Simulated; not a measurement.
# Lu2Ca8Cr2, a composed functional: a self-consistent calculation at fixed positions

Program: an electronic-structure code (development build), plane waves with its own PAW datasets. The cell is disordered. It was generated, and needn't be a real material.

## Input

Lengths are in Å, energies in eV and positions fractional. Keys for the starting density, mixing and convergence are left out.

```yaml
crystal:
  lattice:
    - [7.155261, -2.44798, 0.733324]
    - [-0.092008, 7.463344, -0.113637]
    - [0.576159, 0.856784, 6.217769]
  atoms:
    - { symbol: Lu, position: [0.116221, 0.522151, 0.776689] }
    - { symbol: Lu, position: [0.458059, 0.055985, 0.16186] }
    - { symbol: Ca, position: [0.924365, 0.82005, 0.923788] }
    - { symbol: Ca, position: [0.626709, 0.074239, 0.604777] }
    - { symbol: Ca, position: [0.023752, 0.931073, 0.37593] }
    - { symbol: Ca, position: [0.107157, 0.563053, 0.274614] }
    - { symbol: Ca, position: [0.282856, 0.188347, 0.771041] }
    - { symbol: Ca, position: [0.695919, 0.463439, 0.744723] }
    - { symbol: Ca, position: [0.489483, 0.704955, 0.949708] }
    - { symbol: Ca, position: [0.591533, 0.717356, 0.400669] }
    - { symbol: Cr, position: [0.876538, 0.156034, 0.068364] }
    - { symbol: Cr, position: [0.705895, 0.409675, 0.279262] }
kpoints:
  mp_grid: { grid: [3, 3, 3], shift: [0.0, 0.5, 0.0] }
magnetization:
  spin_polarized: false
scf:
  occupations: { method: methfessel_paxton, width: 0.1361 }
  lower_state_search: "off"
hamiltonian:
  pseudopotentials: { kind: paw }
  xc: { exchange: { rpbe: 0.75, b88: 0.25 }, correlation: lda }
basis:
  ecutwfc: 420
```

## Result

- Free energy: -51210.5344 eV per cell, -4267.5445 eV per atom (its zero depends on the PAW datasets)
- Energy extrapolated to zero smearing: -51210.5397 eV per cell
- Valence electrons: 158
- k-points at the start of the run: 14
- Spin: not polarised

Electrons near each atom are the smooth valence density's integral over a sphere (radii in Å: Lu 1.40, Ca 1.40, Cr 1.40). The spheres may overlap, only waves up to 11 Å⁻¹ are summed, and the values aren't ionic charges.

| Atom | Electrons |
|---|---|
| Lu 1 | 22.95 |
| Lu 2 | 22.96 |
| Ca 3 | 8.67 |
| Ca 4 | 8.63 |
| Ca 5 | 8.57 |
| Ca 6 | 8.60 |
| Ca 7 | 8.58 |
| Ca 8 | 8.68 |
| Ca 9 | 8.69 |
| Ca 10 | 8.67 |
| Cr 11 | 13.05 |
| Cr 12 | 13.11 |

Long-wave Fourier components of the smooth valence density, as its integral over the cell times exp(-iG·r), in electrons:

| h k l | d, Å | Re | Im |
|---|---|---|---|
| 1 0 0 | 7.028 | -3.03 | 7.67 |
| 0 1 0 | 6.921 | -2.95 | -4.58 |
| 1 -1 0 | 6.152 | -29.7 | -3.74 |
| 0 0 1 | 6.144 | 20.3 | -5.43 |
| 1 0 1 | 5.134 | 18.6 | 13.9 |
| 0 1 1 | 5.063 | 3.95 | -32.3 |
| 1 -1 1 | 4.365 | -23.1 | 13.9 |
| 1 -1 -1 | 4.330 | 8.11 | 0.11 |
| 1 0 -1 | 4.243 | -13.7 | -22.3 |
| 0 1 -1 | 4.236 | 12.8 | 21.0 |
| 1 1 0 | 4.232 | -15.8 | 8.94 |
| 1 1 1 | 3.917 | -19.6 | -11.4 |
| 2 -1 0 | 3.715 | 13.5 | 23.5 |
| 1 -2 0 | 3.667 | 22.0 | -23.1 |

This state isn't known to be the ground state.
